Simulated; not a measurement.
# F12Cr2Hg2, r2SCAN: a self-consistent calculation at fixed positions

Program: an electronic-structure code (development build), plane waves with its own PAW datasets. The cell is a slab in vacuum. It was generated, and needn't be a real material.

## Input

Lengths are in Å, energies in eV and positions fractional. Keys for the starting density, mixing and convergence are left out.

```yaml
crystal:
  lattice:
    - [5.131523, 0.0, 0.0]
    - [-2.758256, -4.449596, 0.0]
    - [0.0, 0.0, 25.21098202]
  atoms:
    - { symbol: F, position: [0.116618, 0.194855, 0.34402988] }
    - { symbol: F, position: [0.456096, 0.86219, 0.52893832] }
    - { symbol: F, position: [0.492905, 0.908666, 0.33715466] }
    - { symbol: F, position: [0.77606, 0.547101, 0.53292995] }
    - { symbol: F, position: [0.73187, 0.514726, 0.34454294] }
    - { symbol: F, position: [0.10616, 0.224778, 0.52205974] }
    - { symbol: F, position: [0.120408, 0.590424, 0.41550856] }
    - { symbol: F, position: [0.509582, 0.263939, 0.61722967] }
    - { symbol: F, position: [0.819967, 0.916436, 0.42046721] }
    - { symbol: F, position: [0.178921, 0.547111, 0.61055389] }
    - { symbol: F, position: [0.389456, 0.144262, 0.42796159] }
    - { symbol: F, position: [0.743498, 0.867409, 0.60337379] }
    - { symbol: Cr, position: [0.122631, 0.924827, 0.37681982] }
    - { symbol: Cr, position: [0.427544, 0.504471, 0.56747127] }
    - { symbol: Hg, position: [0.758749, 0.224849, 0.4719555] }
    - { symbol: Hg, position: [0.144851, 0.885789, 0.66284534] }
kpoints:
  mp_grid: { grid: [4, 4, 1], shift: [0.5, 0.5, 0.0] }
magnetization:
  spin_polarized: false
scf:
  occupations: { method: fermi_dirac }
  lower_state_search: "off"
hamiltonian:
  pseudopotentials: { kind: paw }
  xc: r2scan
efield:
  axis: 3
  dipole_correction: true
basis:
  ecutwfc: 500
```

## Result

- Free energy: -44130.6271 eV per cell, -2758.1642 eV per atom (its zero depends on the PAW datasets)
- Energy extrapolated to zero smearing: -44130.3578 eV per cell
- Valence electrons: 152
- k-points at the start of the run: 8
- Spin: not polarised

Electrons near each atom are the smooth valence density's integral over a sphere (radii in Å: F 0.96, Cr 1.40, Hg 1.40). The spheres may overlap, only waves up to 11 Å⁻¹ are summed, and the values aren't ionic charges.

| Atom | Electrons |
|---|---|
| F 1 | 6.68 |
| F 2 | 6.68 |
| F 3 | 6.52 |
| F 4 | 6.69 |
| F 5 | 6.53 |
| F 6 | 6.70 |
| F 7 | 6.67 |
| F 8 | 6.67 |
| F 9 | 6.70 |
| F 10 | 6.73 |
| F 11 | 6.77 |
| F 12 | 6.66 |
| Cr 13 | 14.53 |
| Cr 14 | 14.16 |
| Hg 15 | 18.48 |
| Hg 16 | 18.38 |

Long-wave Fourier components of the smooth valence density, as its integral over the cell times exp(-iG·r), in electrons:

| h k l | d, Å | Re | Im |
|---|---|---|---|
| 0 0 1 | 25.211 | -119 | -1.03 |
| 0 0 2 | 12.605 | 44.7 | 1.54 |
| 0 0 3 | 8.404 | 18.2 | -0.47 |
| 0 0 4 | 6.303 | -35.1 | -2.38 |
| 0 0 5 | 5.042 | 13.6 | 4.92 |
| 1 -1 0 | 4.528 | -1.94 | -15.0 |
| 1 -1 1 | 4.457 | 6.22 | 8.38 |
| 1 -1 -1 | 4.457 | 0.22 | 2.17 |
| 0 1 0 | 4.450 | 14.9 | 0.78 |
| 0 1 1 | 4.382 | -15.8 | -1.30 |
| 0 1 -1 | 4.382 | 1.62 | 11.0 |
| 1 0 0 | 4.362 | 4.51 | -8.29 |
| 1 0 1 | 4.298 | 8.87 | -2.84 |
| 1 0 -1 | 4.298 | -9.79 | 4.23 |

This state isn't known to be the ground state.
